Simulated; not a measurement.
# Rh3V, PBE: a self-consistent calculation at fixed positions

Program: an electronic-structure code (development build), plane waves with its own PAW datasets. The cell is a crystal's, with a point defect. It was generated, and needn't be a real material.

## Input

Lengths are in Å, energies in eV and positions fractional. Keys for the starting density, mixing and convergence are left out.

```yaml
crystal:
  lattice:
    - [3.892358, 0.090528, 0.006312]
    - [0.090528, 3.848266, 0.020201]
    - [0.006312, 0.020201, 3.849856]
  atoms:
    - { symbol: Rh, position: [0.996189, 0.049785, 0.961957], spin: 1, spin_axis: [0.05357, 0.9878, 0.14625] }
    - { symbol: V, position: [0.990151, 0.45832, 0.519031], spin: 2, spin_axis: [0.9091, -0.23772, -0.3421] }
    - { symbol: Rh, position: [0.521896, 0.035247, 0.542646], spin: 1, spin_axis: [0.4208, -0.89902, -0.12124] }
    - { symbol: Rh, position: [0.496026, 0.460304, 0.008645], spin: 1, spin_axis: [-0.04206, -0.82846, -0.55846] }
kpoints:
  mp_grid: { grid: [5, 5, 5], shift: [0.5, 0.5, 0.0] }
magnetization:
  noncollinear: true
  spin_orbit: false
scf:
  occupations: { method: cold, width: 0.2662 }
hamiltonian:
  pseudopotentials: { kind: paw }
  xc: pbe
basis:
  ecutwfc: 420
```

## Result

- Free energy: -22121.4248 eV per cell, -5530.3562 eV per atom (its zero depends on the PAW datasets)
- Energy extrapolated to zero smearing: -22121.4298 eV per cell
- Valence electrons: 64
- k-points at the start of the run: 125
- Spin: spinor wavefunctions, with every site's spin moment under 0.01 μB

Electrons near each atom are the smooth valence density's integral over a sphere (radii in Å: Rh 1.40, V 1.40). The spheres may overlap, only waves up to 11 Å⁻¹ are summed, and the values aren't ionic charges.

| Atom | Electrons |
|---|---|
| Rh 1 | 16.59 |
| V 2 | 12.44 |
| Rh 3 | 16.54 |
| Rh 4 | 16.50 |

Long-wave Fourier components of the smooth valence density, as the integral over the cell of the density times exp(-iG·r), in electrons:

| h k l | d, Å | Re | Im |
|---|---|---|---|
| 1 0 0 | 3.889 | -2.92 | 2.35 |
| 0 0 1 | 3.850 | 3.12 | 6.85 |
| 0 1 0 | 3.845 | 2.77 | -12.4 |
| 1 1 0 | 2.800 | 2.44 | 0.84 |
| 1 0 1 | 2.740 | 0.99 | -0.56 |
| 0 1 1 | 2.735 | -0.88 | 3.12 |
| 1 0 -1 | 2.732 | 1.95 | -3.03 |
| 0 1 -1 | 2.707 | -3.62 | -5.56 |
| 1 -1 0 | 2.673 | 1.44 | 1.78 |
| 1 1 1 | 2.275 | 28.5 | -2.00 |
| 1 1 -1 | 2.254 | 27.8 | 0.63 |
| 1 -1 -1 | 2.201 | 28.5 | 1.56 |
| 1 -1 1 | 2.190 | 26.9 | -1.31 |
| 2 0 0 | 1.945 | 24.2 | -0.43 |

This state isn't known to be the ground state.
